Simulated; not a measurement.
# Pd4Lu4Pb2, r2SCAN: a self-consistent calculation at fixed positions

Program: an electronic-structure code (development build), plane waves with its own PAW datasets. The cell is disordered. It was generated, and needn't be a real material.

## Input

Lengths are in Å, energies in eV and positions fractional. Keys for the starting density, mixing and convergence are left out.

```yaml
crystal:
  lattice:
    - [5.812199, -0.39095, 0.075073]
    - [0.695252, 6.813452, -0.096898]
    - [1.82065, 0.86197, 5.857288]
  atoms:
    - { symbol: Pd, position: [0.324485, 0.391864, 0.717298] }
    - { symbol: Pd, position: [0.598687, 0.768707, 0.29381] }
    - { symbol: Pd, position: [0.316592, 0.10823, 0.452286] }
    - { symbol: Pd, position: [0.447743, 0.452674, 0.19744] }
    - { symbol: Lu, position: [0.957582, 0.431537, 0.483967] }
    - { symbol: Lu, position: [0.602098, 0.718155, 0.767241] }
    - { symbol: Lu, position: [0.090909, 0.917201, 0.918963] }
    - { symbol: Lu, position: [0.58133, 0.117599, 0.964983] }
    - { symbol: Pb, position: [0.922444, 0.501535, 0.01145] }
    - { symbol: Pb, position: [0.819997, 0.085468, 0.329399] }
kpoints:
  mp_grid: { grid: [3, 3, 3], shift: [0.5, 0.0, 0.0] }
magnetization:
  spin_polarized: false
scf:
  occupations: { method: fermi_dirac }
  lower_state_search: "off"
hamiltonian:
  pseudopotentials: { kind: paw }
  xc: r2scan
basis:
  ecutwfc: 500
```

## Result

- Free energy: -110761.1025 eV per cell, -11076.1102 eV per atom (its zero depends on the PAW datasets)
- Energy extrapolated to zero smearing: -110760.9964 eV per cell
- Valence electrons: 200
- k-points at the start of the run: 14
- Spin: not polarised

Electrons near each atom are the smooth valence density's integral over a sphere (radii in Å: Pd 1.40, Lu 1.40, Pb 1.40). The spheres may overlap, only waves up to 11 Å⁻¹ are summed, and the values aren't ionic charges.

| Atom | Electrons |
|---|---|
| Pd 1 | 17.28 |
| Pd 2 | 17.36 |
| Pd 3 | 17.31 |
| Pd 4 | 17.41 |
| Lu 5 | 22.88 |
| Lu 6 | 22.93 |
| Lu 7 | 22.88 |
| Lu 8 | 22.92 |
| Pb 9 | 12.31 |
| Pb 10 | 12.28 |

Long-wave Fourier components of the smooth valence density, as its integral over the cell times exp(-iG·r), in electrons:

| h k l | d, Å | Re | Im |
|---|---|---|---|
| 0 1 0 | 6.766 | -4.15 | -6.45 |
| 0 0 1 | 5.848 | 9.67 | 4.81 |
| 1 0 0 | 5.564 | -23.5 | 8.94 |
| 0 1 1 | 4.799 | 9.15 | 14.2 |
| 1 0 1 | 4.798 | 1.85 | 9.95 |
| 1 -1 0 | 4.324 | 13.3 | 4.65 |
| 1 1 0 | 4.272 | -24.8 | -6.81 |
| 1 1 1 | 4.143 | 31.7 | 24.2 |
| 0 1 -1 | 4.126 | 30.9 | 13.7 |
| 1 -1 1 | 3.719 | 6.13 | -11.4 |
| 1 0 -1 | 3.543 | -21.5 | 5.90 |
| 0 2 0 | 3.383 | 22.0 | 6.96 |
| 1 -1 -1 | 3.276 | -6.86 | -28.9 |
| 0 2 1 | 3.142 | -1.56 | -17.1 |

This state isn't known to be the ground state.
